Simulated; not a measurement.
# Sb2O6Al2FeSnTi, RPBE: a self-consistent calculation at fixed positions

Program: an electronic-structure code (development build), plane waves with its own PAW datasets. The cell is a stack of two films. It was generated, and needn't be a real material.

## Input

Lengths are in Å, energies in eV and positions fractional. Keys for the starting density, mixing and convergence are left out.

```yaml
crystal:
  lattice:
    - [4.752656, 0.002952, -0.007255]
    - [-2.378905, -4.143889, -0.015179]
    - [-0.012544, 0.037239, 8.207716]
  atoms:
    - { symbol: Sb, position: [0.925668, 0.552368, 0.421571] }
    - { symbol: Sb, position: [0.264011, 0.201066, 0.105244] }
    - { symbol: O, position: [0.217469, 0.618954, 0.077404] }
    - { symbol: O, position: [0.675636, 0.586889, 0.105839] }
    - { symbol: O, position: [0.363033, 0.430883, 0.376896] }
    - { symbol: O, position: [0.346215, 0.925477, 0.356541] }
    - { symbol: O, position: [0.872794, 0.936514, 0.397575] }
    - { symbol: O, position: [0.756767, 0.13629, 0.06219] }
    - { symbol: Al, position: [0.253531, 0.157304, 0.531725] }
    - { symbol: Al, position: [0.582248, 0.816845, 0.241398] }
    - { symbol: Fe, position: [0.236221, 0.429111, 0.709581], spin: 4.0 }
    - { symbol: Sn, position: [0.558724, 0.088528, 0.900248] }
    - { symbol: Ti, position: [0.889531, 0.719073, 0.813174], spin: 1.0 }
kpoints:
  mp_grid: { grid: [5, 4, 3], shift: [0.5, 0.0, 0.0] }
magnetization:
  spin_polarized: true
scf:
  occupations: { method: gaussian, width: 0.2305 }
hamiltonian:
  pseudopotentials: { kind: paw }
  xc: rpbe
basis:
  ecutwfc: 420
```

## Result

- Free energy: -30490.2605 eV per cell, -2345.4047 eV per atom (its zero depends on the PAW datasets)
- Energy extrapolated to zero smearing: -30490.1793 eV per cell
- Valence electrons: 114
- k-points at the start of the run: 31
- Spin: collinear
- Total spin moment of the cell: about 0.8 μB

Electrons near each atom are the smooth valence density's integral over a sphere (radii in Å: Sb 1.40, O 0.95, Al 1.40, Fe 1.40, Sn 1.40, Ti 1.40). The spheres may overlap, only waves up to 11 Å⁻¹ are summed, and the values aren't ionic charges. The spin moments are the program's own, from other spheres that don't overlap.

| Atom | Electrons | Spin moment, μB |
|---|---|---|
| Sb 1 | 13.39 | -0.01 |
| Sb 2 | 13.52 | -0.01 |
| O 3 | 5.68 | 0.00 |
| O 4 | 5.86 | -0.01 |
| O 5 | 5.84 | 0.01 |
| O 6 | 5.91 | -0.02 |
| O 7 | 5.91 | -0.01 |
| O 8 | 6.16 | -0.01 |
| Al 9 | 3.90 | -0.01 |
| Al 10 | 4.75 | 0.00 |
| Fe 11 | 15.58 | 1.99 |
| Sn 12 | 13.83 | 0.00 |
| Ti 13 | 10.70 | -0.84 |

Long-wave Fourier components of the smooth valence density, as its integral over the cell times exp(-iG·r), in electrons:

| h k l | d, Å | Re | Im |
|---|---|---|---|
| 0 0 1 | 8.207 | 9.94 | -4.95 |
| 0 1 0 | 4.142 | -11.0 | -4.64 |
| 1 -1 0 | 4.125 | 3.83 | -3.29 |
| 1 0 0 | 4.120 | 2.45 | -10.1 |
| 0 0 2 | 4.104 | 2.06 | 9.58 |
| 0 1 -1 | 3.712 | 11.9 | -3.68 |
| 1 0 -1 | 3.693 | -13.7 | 0.94 |
| 1 -1 1 | 3.688 | -8.73 | -2.94 |
| 0 1 1 | 3.685 | 13.0 | -14.4 |
| 1 -1 -1 | 3.683 | 4.57 | 0.21 |
| 1 0 1 | 3.672 | -12.5 | 5.02 |
| 0 1 -2 | 2.929 | 20.6 | -12.5 |
| 1 0 -2 | 2.918 | 14.9 | 8.18 |
| 1 -1 2 | 2.912 | 2.71 | -19.9 |

This state isn't known to be the ground state.
